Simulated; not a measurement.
# Ba4Sb4Re2, a composed functional: a self-consistent calculation at fixed positions

Program: an electronic-structure code (development build), plane waves with its own PAW datasets. The cell is a known structure type with other elements put in, at an estimated volume. It was generated, and needn't be a real material.

## Input

Lengths are in Å, energies in eV and positions fractional. Keys for the starting density, mixing and convergence are left out.

```yaml
crystal:
  lattice:
    - [0.0, 0.0, 6.94711467]
    - [7.05372129, -3.58944762, 3.47355684]
    - [7.05372129, 3.58944762, -3.47355684]
  atoms:
    - { symbol: Ba, position: [0.29777, 0.06494, 0.66048] }
    - { symbol: Ba, position: [0.70223, 0.93506, 0.33952] }
    - { symbol: Ba, position: [0.20223, 0.66048, 0.06494] }
    - { symbol: Ba, position: [0.79777, 0.33952, 0.93506] }
    - { symbol: Sb, position: [0.29336, 0.81765, 0.40437] }
    - { symbol: Sb, position: [0.70664, 0.18235, 0.59563] }
    - { symbol: Sb, position: [0.20664, 0.40437, 0.81765] }
    - { symbol: Sb, position: [0.79336, 0.59563, 0.18235] }
    - { symbol: Re, position: [0.25, 0.5, 0.5] }
    - { symbol: Re, position: [0.75, 0.5, 0.5] }
kpoints:
  mp_grid: { grid: [4, 3, 3], shift: [0.0, 0.0, 0.0] }
magnetization:
  spin_polarized: false
scf:
  occupations: { method: cold, width: 0.1309 }
  lower_state_search: "off"
hamiltonian:
  pseudopotentials: { kind: paw }
  xc:
    exchange: { pbe: { weight: 1.0, kappa: 0.949, mu: 0.1586 } }
    correlation: { pbe: { weight: 1.0, beta: 0.0899 } }
basis:
  ecutwfc: 420
```

## Result

- Free energy: -70753.9762 eV per cell, -7075.3976 eV per atom (its zero depends on the PAW datasets)
- Energy extrapolated to zero smearing: -70753.9814 eV per cell
- Valence electrons: 130
- k-points at the start of the run: 14
- Spin: not polarised

Electrons near each atom are the smooth valence density's integral over a sphere (radii in Å: Ba 1.40, Sb 1.40, Re 1.40). The spheres may overlap, only waves up to 11 Å⁻¹ are summed, and the values aren't ionic charges.

| Atom | Electrons |
|---|---|
| Ba 1 | 7.40 |
| Ba 2 | 7.40 |
| Ba 3 | 7.40 |
| Ba 4 | 7.40 |
| Sb 5 | 13.19 |
| Sb 6 | 13.19 |
| Sb 7 | 13.19 |
| Sb 8 | 13.19 |
| Re 9 | 13.43 |
| Re 10 | 13.43 |

Long-wave Fourier components of the smooth valence density, as its integral over the cell times exp(-iG·r), in electrons:

| h k l | d, Å | Re | Im |
|---|---|---|---|
| 0 1 1 | 7.054 | 31.4 | 0.00 |
| 0 0 1 | 6.398 | -31.2 | 0.00 |
| 0 1 0 | 6.398 | -31.2 | 0.00 |
| 1 0 -2 | 4.075 | -21.7 | 0.00 |
| 1 1 1 | 4.075 | -21.7 | 0.00 |
| 1 2 0 | 4.075 | 21.7 | 0.00 |
| 1 -1 -1 | 4.075 | 21.7 | 0.00 |
| 0 1 2 | 3.934 | -19.9 | 0.00 |
| 0 2 1 | 3.934 | -19.9 | 0.00 |
| 0 1 -1 | 3.589 | -30.6 | 0.00 |
| 0 2 2 | 3.527 | -35.6 | 0.00 |
| 2 1 -1 | 3.474 | 38.2 | 0.00 |
| 0 0 2 | 3.199 | 13.6 | 0.00 |
| 0 2 0 | 3.199 | 13.6 | 0.00 |

This state isn't known to be the ground state.
